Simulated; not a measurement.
# Eu3PbS, r2SCAN: a self-consistent calculation at fixed positions

Program: an electronic-structure code (development build), plane waves with its own PAW datasets. The cell is a known structure type with other elements put in, at an estimated volume. It was generated, and needn't be a real material.

## Input

Lengths are in Å, energies in eV and positions fractional. Keys for the starting density, mixing and convergence are left out.

```yaml
crystal:
  lattice:
    - [5.315439, 0.0, 0.0]
    - [0.0, 5.315439, 0.0]
    - [0.0, 0.0, 5.315439]
  atoms:
    - { symbol: Eu, position: [0.5, 0.0, 0.0] }
    - { symbol: Eu, position: [0.0, 0.5, 0.0] }
    - { symbol: Eu, position: [0.0, 0.0, 0.5] }
    - { symbol: Pb, position: [0.5, 0.5, 0.5] }
    - { symbol: S, position: [0.0, 0.0, 0.0] }
kpoints:
  mp_grid: { grid: [4, 4, 4], shift: [0.0, 0.0, 0.0] }
magnetization:
  spin_polarized: false
scf:
  occupations: { method: fermi_dirac, width: 0.0364 }
hamiltonian:
  pseudopotentials: { kind: paw }
  xc: r2scan
basis:
  ecutwfc: 500
```

## Result

- Free energy: -39150.5684 eV per cell, -7830.1137 eV per atom (its zero depends on the PAW datasets)
- Energy extrapolated to zero smearing: -39150.5344 eV per cell
- Valence electrons: 71
- k-points at the start of the run: 36 (the crystal's symmetry wasn't imposed)
- Spin: not polarised

Electrons near each atom are the smooth valence density's integral over a sphere (radii in Å: Eu 1.40, Pb 1.40, S 1.32). The spheres may overlap, only waves up to 11 Å⁻¹ are summed, and the values aren't ionic charges.

| Atom | Electrons |
|---|---|
| Eu 1 | 14.80 |
| Eu 2 | 14.80 |
| Eu 3 | 14.80 |
| Pb 4 | 12.03 |
| S 5 | 5.74 |

Long-wave Fourier components of the smooth valence density, as its integral over the cell times exp(-iG·r), in electrons:

| h k l | d, Å | Re | Im |
|---|---|---|---|
| 0 0 1 | 5.315 | 7.06 | 0.00 |
| 0 1 0 | 5.315 | 7.06 | 0.00 |
| 1 0 0 | 5.315 | 7.06 | 0.00 |
| 0 1 1 | 3.759 | 1.50 | 0.00 |
| 0 1 -1 | 3.759 | 1.52 | 0.00 |
| 1 0 1 | 3.759 | 1.50 | 0.00 |
| 1 0 -1 | 3.759 | 1.52 | 0.00 |
| 1 1 0 | 3.759 | 1.50 | 0.00 |
| 1 -1 0 | 3.759 | 1.52 | 0.00 |
| 1 1 1 | 3.069 | -34.3 | 0.00 |
| 1 1 -1 | 3.069 | -34.4 | 0.00 |
| 1 -1 1 | 3.069 | -34.4 | 0.00 |
| 1 -1 -1 | 3.069 | -34.4 | 0.00 |
| 0 0 2 | 2.658 | 34.3 | 0.00 |

This state isn't known to be the ground state.
